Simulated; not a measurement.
# Se6Au6, r2SCAN: a self-consistent calculation at fixed positions

Program: an electronic-structure code (development build), plane waves with its own PAW datasets. The cell is a slab in vacuum. It was generated, and needn't be a real material.

## Input

Lengths are in Å, energies in eV and positions fractional. Keys for the starting density, mixing and convergence are left out.

```yaml
crystal:
  lattice:
    - [6.037805, 0.0, 0.0]
    - [1.133168, -4.158763, 0.0]
    - [0.0, 0.0, 21.04669]
  atoms:
    - { symbol: Se, position: [0.301859, 0.15115, 0.080471] }
    - { symbol: Se, position: [0.368424, 0.663946, 0.244499] }
    - { symbol: Se, position: [0.384555, 0.275012, 0.388075] }
    - { symbol: Se, position: [0.763617, 0.630831, 0.030573] }
    - { symbol: Se, position: [0.791251, 0.171864, 0.196945] }
    - { symbol: Se, position: [0.852339, 0.778372, 0.345186] }
    - { symbol: Au, position: [0.559225, 0.687031, 0.132603] }
    - { symbol: Au, position: [0.647619, 0.222311, 0.294915] }
    - { symbol: Au, position: [0.656899, 0.845121, 0.447972] }
    - { symbol: Au, position: [0.070971, 0.886048, 0.061024] }
    - { symbol: Au, position: [0.103657, 0.439992, 0.215768] }
    - { symbol: Au, position: [0.155969, 0.99139, 0.366428] }
kpoints:
  mp_grid: { grid: [3, 4, 1], shift: [0.5, 0.5, 0.0] }
magnetization:
  spin_polarized: false
scf:
  occupations: { method: fermi_dirac, width: 0.0361 }
  lower_state_search: "off"
hamiltonian:
  pseudopotentials: { kind: paw }
  xc: r2scan
basis:
  ecutwfc: 500
```

## Result

- Free energy: -111843.7697 eV per cell, -9320.3141 eV per atom (its zero depends on the PAW datasets)
- Energy extrapolated to zero smearing: -111843.7556 eV per cell
- Valence electrons: 210
- k-points at the start of the run: 6
- Spin: not polarised

Electrons near each atom are the smooth valence density's integral over a sphere (radii in Å: Se 1.40, Au 1.40). The spheres may overlap, only waves up to 11 Å⁻¹ are summed, and the values aren't ionic charges.

| Atom | Electrons |
|---|---|
| Se 1 | 15.57 |
| Se 2 | 15.49 |
| Se 3 | 15.58 |
| Se 4 | 14.96 |
| Se 5 | 15.32 |
| Se 6 | 15.54 |
| Au 7 | 17.95 |
| Au 8 | 18.39 |
| Au 9 | 17.83 |
| Au 10 | 18.22 |
| Au 11 | 18.10 |
| Au 12 | 18.29 |

Long-wave Fourier components of the smooth valence density, as the integral over the cell of the density times exp(-iG·r), in electrons:

| h k l | d, Å | Re | Im |
|---|---|---|---|
| 0 0 1 | 21.047 | 12.7 | -142 |
| 0 0 2 | 10.523 | -16.1 | 0.74 |
| 0 0 3 | 7.016 | 21.4 | -41.4 |
| 1 0 0 | 5.825 | -8.55 | 7.95 |
| 1 0 1 | 5.614 | 13.5 | 1.35 |
| 1 0 -1 | 5.614 | 11.9 | -11.5 |
| 0 0 4 | 5.262 | -11.7 | -14.8 |
| 1 0 2 | 5.097 | -3.51 | 1.56 |
| 1 0 -2 | 5.097 | 5.24 | 7.28 |
| 1 0 3 | 4.482 | 7.84 | 1.68 |
| 1 0 -3 | 4.482 | 23.5 | -8.09 |
| 0 0 5 | 4.209 | 16.1 | -24.5 |
| 0 1 0 | 4.159 | 15.6 | 14.7 |
| 0 1 1 | 4.080 | -16.2 | 3.85 |

This state isn't known to be the ground state.
